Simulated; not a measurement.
# Fe10Y2, PBE: a self-consistent calculation at fixed positions

Program: an electronic-structure code (development build), plane waves with its own PAW datasets. The cell is disordered. It was generated, and needn't be a real material.

## Input

Lengths are in Å, energies in eV and positions fractional. Keys for the starting density, mixing and convergence are left out.

```yaml
crystal:
  lattice:
    - [7.278701, 0.565742, 0.687817]
    - [-1.304315, 5.708528, 0.179851]
    - [-0.148395, -0.096092, 4.39936]
  atoms:
    - { symbol: Fe, position: [0.919685, 0.167656, 0.868936] }
    - { symbol: Fe, position: [0.918473, 0.837227, 0.197872] }
    - { symbol: Fe, position: [0.599049, 0.810713, 0.403882] }
    - { symbol: Fe, position: [0.116717, 0.521369, 0.923136] }
    - { symbol: Fe, position: [0.335807, 0.51926, 0.393658] }
    - { symbol: Fe, position: [0.621106, 0.952206, 0.896783] }
    - { symbol: "Y", position: [0.326595, 0.058498, 0.237522] }
    - { symbol: "Y", position: [0.691777, 0.407966, 0.195711] }
    - { symbol: Fe, position: [0.130354, 0.908289, 0.756738] }
    - { symbol: Fe, position: [0.483782, 0.277687, 0.717992] }
    - { symbol: Fe, position: [0.018202, 0.279995, 0.358768] }
    - { symbol: Fe, position: [0.834434, 0.685253, 0.704407] }
kpoints:
  mp_grid: { grid: [3, 3, 4], shift: [0.0, 0.0, 0.0] }
magnetization:
  spin_polarized: false
scf:
  occupations: { method: fermi_dirac }
  lower_state_search: "off"
hamiltonian:
  pseudopotentials: { kind: paw }
  xc: pbe
basis:
  ecutwfc: 420
```

## Result

- Free energy: -52492.1442 eV per cell, -4374.3453 eV per atom (its zero depends on the PAW datasets)
- Energy extrapolated to zero smearing: -52491.6656 eV per cell
- Valence electrons: 182
- k-points at the start of the run: 19
- Spin: not polarised

Electrons near each atom are the smooth valence density's integral over a sphere (radii in Å: Fe 1.40, Y 1.40). The spheres may overlap, only waves up to 11 Å⁻¹ are summed, and the values aren't ionic charges.

| Atom | Electrons |
|---|---|
| Fe 1 | 15.97 |
| Fe 2 | 15.84 |
| Fe 3 | 15.90 |
| Fe 4 | 15.61 |
| Fe 5 | 15.58 |
| Fe 6 | 15.86 |
| Y 7 | 9.21 |
| Y 8 | 9.21 |
| Fe 9 | 15.78 |
| Fe 10 | 15.68 |
| Fe 11 | 15.73 |
| Fe 12 | 15.82 |

Long-wave Fourier components of the smooth valence density, as its integral over the cell times exp(-iG·r), in electrons:

| h k l | d, Å | Re | Im |
|---|---|---|---|
| 1 0 0 | 7.244 | 16.6 | 9.98 |
| 0 1 0 | 5.796 | 7.22 | 5.95 |
| 1 -1 0 | 4.882 | 13.9 | 13.1 |
| 0 0 1 | 4.394 | 3.19 | 10.2 |
| 1 1 0 | 4.237 | -14.7 | 15.8 |
| 1 0 1 | 3.864 | 14.5 | 12.0 |
| 1 0 -1 | 3.658 | 21.3 | 3.12 |
| 2 0 0 | 3.622 | 22.5 | -5.40 |
| 0 1 1 | 3.546 | 15.0 | 5.10 |
| 0 1 -1 | 3.459 | 11.3 | -13.5 |
| 1 -1 1 | 3.299 | 1.48 | -11.0 |
| 2 -1 0 | 3.292 | -0.02 | 11.9 |
| 1 -1 -1 | 3.234 | -38.6 | 5.02 |
| 1 1 1 | 3.137 | -13.7 | 14.3 |

This state isn't known to be the ground state.
